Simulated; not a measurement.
# TmCl2, PBE +U with spin-orbit coupling: a self-consistent calculation at fixed positions

Program: an electronic-structure code (development build), plane waves with its own PAW datasets. The cell is a known structure type with other elements put in, at an estimated volume, with no exact symmetry. It was generated, and needn't be a real material.

## Input

Lengths are in Å, energies in eV and positions fractional. Keys for the starting density, mixing and convergence are left out.

```yaml
crystal:
  lattice:
    - [0.0, 3.32787621, 3.32787621]
    - [3.32787621, 0.0, 3.32787621]
    - [3.32787621, 3.32787621, 0.0]
  atoms:
    - { symbol: Tm, position: [0.000982006, 0.007100591, 0.991879632] }
    - { symbol: Cl, position: [0.249103443, 0.257462276, 0.247009821] }
    - { symbol: Cl, position: [0.742347137, 0.752234383, 0.755100236] }
kpoints:
  mp_grid: { grid: [5, 5, 5], shift: [0.0, 0.0, 0.0] }
magnetization:
  noncollinear: true
  spin_orbit: true
scf:
  occupations: { method: gaussian, width: 0.088 }
hamiltonian:
  pseudopotentials: { kind: paw_fr }
  xc: pbe
  hubbard:
    projectors: all-electron-ortho-atomic
    sites: [{ species: Tm, l: f, u_eff: 2.3 }]
basis:
  ecutwfc: 420
```

## Result

- Free energy: -15091.4067 eV per cell, -5030.4689 eV per atom (its zero depends on the PAW datasets)
- Energy extrapolated to zero smearing: -15091.3820 eV per cell
- Valence electrons: 37
- k-points at the start of the run: 63
- Spin: spinor wavefunctions, with every site's spin moment under 0.01 μB

Electrons near each atom are the smooth valence density's integral over a sphere (radii in Å: Tm 1.40, Cl 1.28). The spheres may overlap, only waves up to 11 Å⁻¹ are summed, and the values aren't ionic charges.

| Atom | Electrons |
|---|---|
| Tm 1 | 20.84 |
| Cl 2 | 6.29 |
| Cl 3 | 6.29 |

Eigenvalues of the Hubbard occupation matrices (spin and orbital together):

- Tm 1 4f: 0.50 0.50 1.00 1.00 1.00 1.00 1.00 1.00 1.00 1.00 1.00 1.00 1.00 1.00

Long-wave Fourier components of the smooth valence density, as its integral over the cell times exp(-iG·r), in electrons:

| h k l | d, Å | Re | Im |
|---|---|---|---|
| 0 0 1 | 3.843 | 18.1 | 0.91 |
| 0 1 0 | 3.843 | 17.7 | -0.79 |
| 1 0 0 | 3.843 | 17.7 | -0.12 |
| 1 1 1 | 3.843 | 18.0 | 0.00 |
| 0 1 1 | 3.328 | 8.66 | 0.41 |
| 1 0 1 | 3.328 | 8.64 | 0.59 |
| 1 1 0 | 3.328 | 8.63 | -0.83 |
| 0 1 -1 | 2.353 | 18.0 | -1.41 |
| 1 0 -1 | 2.353 | 18.1 | -0.63 |
| 1 1 2 | 2.353 | 18.1 | 0.62 |
| 1 -1 0 | 2.353 | 18.1 | 0.78 |
| 1 2 1 | 2.353 | 18.1 | -0.79 |
| 2 1 1 | 2.353 | 18.1 | -0.01 |
| 0 1 2 | 2.007 | 11.7 | 0.68 |

A later search on this cell and these settings reached a state 279 meV per atom lower, so the state above isn't the ground state. An open f shell has many self-consistent states, and a run often ends in a higher one.
